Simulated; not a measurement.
# CuCd2P2N8, PBE: a self-consistent calculation at fixed positions

Program: an electronic-structure code (development build), plane waves with its own PAW datasets. The cell is a known structure type with other elements put in, at an estimated volume. It was generated, and needn't be a real material.

## Input

Lengths are in Å, energies in eV and positions fractional. Keys for the starting density, mixing and convergence are left out.

```yaml
crystal:
  lattice:
    - [4.893445, 0.0, 0.0]
    - [1.953482, 5.345076, 0.0]
    - [0.438791, 1.818811, 6.594862]
  atoms:
    - { symbol: Cu, position: [0.0, 0.0, 0.0] }
    - { symbol: Cd, position: [0.2932, 0.28014, 0.31066] }
    - { symbol: Cd, position: [0.7068, 0.71986, 0.68934] }
    - { symbol: P, position: [0.37203, 0.3199, 0.78682] }
    - { symbol: P, position: [0.62797, 0.6801, 0.21318] }
    - { symbol: "N", position: [0.798, 0.3928, 0.3243] }
    - { symbol: "N", position: [0.202, 0.6072, 0.6757] }
    - { symbol: "N", position: [0.311, 0.6921, 0.1636] }
    - { symbol: "N", position: [0.689, 0.3079, 0.8364] }
    - { symbol: "N", position: [0.2297, 0.2256, 0.9932] }
    - { symbol: "N", position: [0.7703, 0.7744, 0.0068] }
    - { symbol: "N", position: [0.3801, 0.1346, 0.6523] }
    - { symbol: "N", position: [0.6199, 0.8654, 0.3477] }
kpoints:
  mp_grid: { grid: [4, 4, 3], shift: [0.5, 0.5, 0.0] }
magnetization:
  spin_polarized: false
scf:
  occupations: { method: gaussian, width: 0.2231 }
  lower_state_search: "off"
hamiltonian:
  pseudopotentials: { kind: paw }
  xc: pbe
basis:
  ecutwfc: 420
```

## Result

- Free energy: -27705.0448 eV per cell, -2131.1573 eV per atom (its zero depends on the PAW datasets)
- Energy extrapolated to zero smearing: -27704.9136 eV per cell
- Valence electrons: 109
- k-points at the start of the run: 24
- Spin: not polarised

Electrons near each atom are the smooth valence density's integral over a sphere (radii in Å: Cu 1.40, Cd 1.40, P 1.39, N 1.02). The spheres may overlap, only waves up to 11 Å⁻¹ are summed, and the values aren't ionic charges.

| Atom | Electrons |
|---|---|
| Cu 1 | 18.92 |
| Cd 2 | 18.71 |
| Cd 3 | 18.71 |
| P 4 | 8.72 |
| P 5 | 8.72 |
| N 6 | 4.89 |
| N 7 | 4.89 |
| N 8 | 4.94 |
| N 9 | 4.94 |
| N 10 | 4.94 |
| N 11 | 4.94 |
| N 12 | 4.92 |
| N 13 | 4.92 |

Long-wave Fourier components of the smooth valence density, as its integral over the cell times exp(-iG·r), in electrons:

| h k l | d, Å | Re | Im |
|---|---|---|---|
| 0 0 1 | 6.595 | 10.5 | 0.00 |
| 0 1 0 | 5.153 | 4.90 | 0.00 |
| 0 1 1 | 4.714 | 0.68 | 0.00 |
| 1 0 0 | 4.594 | -2.20 | 0.00 |
| 1 1 0 | 4.211 | -19.2 | 0.00 |
| 1 1 1 | 3.897 | 26.4 | 0.00 |
| 1 0 -1 | 3.828 | 38.5 | 0.00 |
| 1 0 1 | 3.714 | 1.06 | 0.00 |
| 0 1 -1 | 3.620 | 32.9 | 0.00 |
| 0 0 2 | 3.297 | -12.1 | 0.00 |
| 1 1 -1 | 3.281 | 22.2 | 0.00 |
| 0 1 2 | 3.189 | 49.4 | 0.00 |
| 1 -1 0 | 2.965 | 40.3 | 0.00 |
| 1 -1 -1 | 2.900 | 6.62 | 0.00 |

This state isn't known to be the ground state.
